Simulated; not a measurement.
# Cd2Cu2F8, r2SCAN: a self-consistent calculation at fixed positions

Program: an electronic-structure code (development build), plane waves with its own PAW datasets. The cell is a slab in vacuum. It was generated, and needn't be a real material.

## Input

Lengths are in Å, energies in eV and positions fractional. Keys for the starting density, mixing and convergence are left out.

```yaml
crystal:
  lattice:
    - [6.357462, 0.0, 0.0]
    - [2.209413, -4.820325, 0.0]
    - [0.0, 0.0, 20.80717173]
  atoms:
    - { symbol: Cd, position: [0.560796, 0.221389, 0.41716464] }
    - { symbol: Cd, position: [0.754188, 0.633447, 0.53015303] }
    - { symbol: Cu, position: [0.153166, 0.942858, 0.4791926] }
    - { symbol: Cu, position: [0.376894, 0.303404, 0.58295181] }
    - { symbol: F, position: [0.053067, 0.13547, 0.54156043] }
    - { symbol: F, position: [0.829362, 0.382466, 0.43475077] }
    - { symbol: F, position: [0.890916, 0.883416, 0.46351316] }
    - { symbol: F, position: [0.077683, 0.648847, 0.56900852] }
    - { symbol: F, position: [0.505058, 0.421776, 0.51704692] }
    - { symbol: F, position: [0.274771, 0.667389, 0.40851299] }
    - { symbol: F, position: [0.6425, 0.006783, 0.59148701] }
    - { symbol: F, position: [0.416309, 0.953914, 0.48816392] }
kpoints:
  mp_grid: { grid: [3, 4, 1], shift: [0.0, 0.5, 0.0] }
magnetization:
  spin_polarized: false
scf:
  occupations: { method: fermi_dirac, width: 0.0269 }
  lower_state_search: "off"
hamiltonian:
  pseudopotentials: { kind: paw }
  xc: r2scan
efield:
  axis: 3
  dipole_correction: true
basis:
  ecutwfc: 500
```

## Result

- Free energy: -36273.4449 eV per cell, -3022.7871 eV per atom (its zero depends on the PAW datasets)
- Energy extrapolated to zero smearing: -36273.4267 eV per cell
- Valence electrons: 134
- k-points at the start of the run: 6
- Spin: not polarised

Electrons near each atom are the smooth valence density's integral over a sphere (radii in Å: Cd 1.40, Cu 1.40, F 0.96). The spheres may overlap, only waves up to 11 Å⁻¹ are summed, and the values aren't ionic charges.

| Atom | Electrons |
|---|---|
| Cd 1 | 18.39 |
| Cd 2 | 18.52 |
| Cu 3 | 20.41 |
| Cu 4 | 18.94 |
| F 5 | 6.84 |
| F 6 | 6.69 |
| F 7 | 6.73 |
| F 8 | 6.69 |
| F 9 | 6.76 |
| F 10 | 6.68 |
| F 11 | 6.75 |
| F 12 | 6.80 |

Long-wave Fourier components of the smooth valence density, as its integral over the cell times exp(-iG·r), in electrons:

| h k l | d, Å | Re | Im |
|---|---|---|---|
| 0 0 1 | 20.807 | -124 | 1.46 |
| 0 0 2 | 10.404 | 95.1 | -2.80 |
| 0 0 3 | 6.936 | -57.0 | 3.83 |
| 1 0 0 | 5.779 | -15.0 | -1.96 |
| 1 0 1 | 5.569 | 14.1 | 1.72 |
| 1 0 -1 | 5.569 | 9.07 | 1.19 |
| 0 0 4 | 5.202 | 19.5 | -4.32 |
| 1 0 2 | 5.052 | -6.71 | -0.44 |
| 1 0 -2 | 5.052 | 1.53 | 0.08 |
| 0 1 0 | 4.820 | 5.96 | -9.27 |
| 1 1 0 | 4.819 | 5.02 | 17.4 |
| 0 1 1 | 4.696 | -6.11 | 2.64 |
| 0 1 -1 | 4.696 | -6.56 | 9.86 |
| 1 1 1 | 4.695 | -8.33 | -26.5 |

This state isn't known to be the ground state.
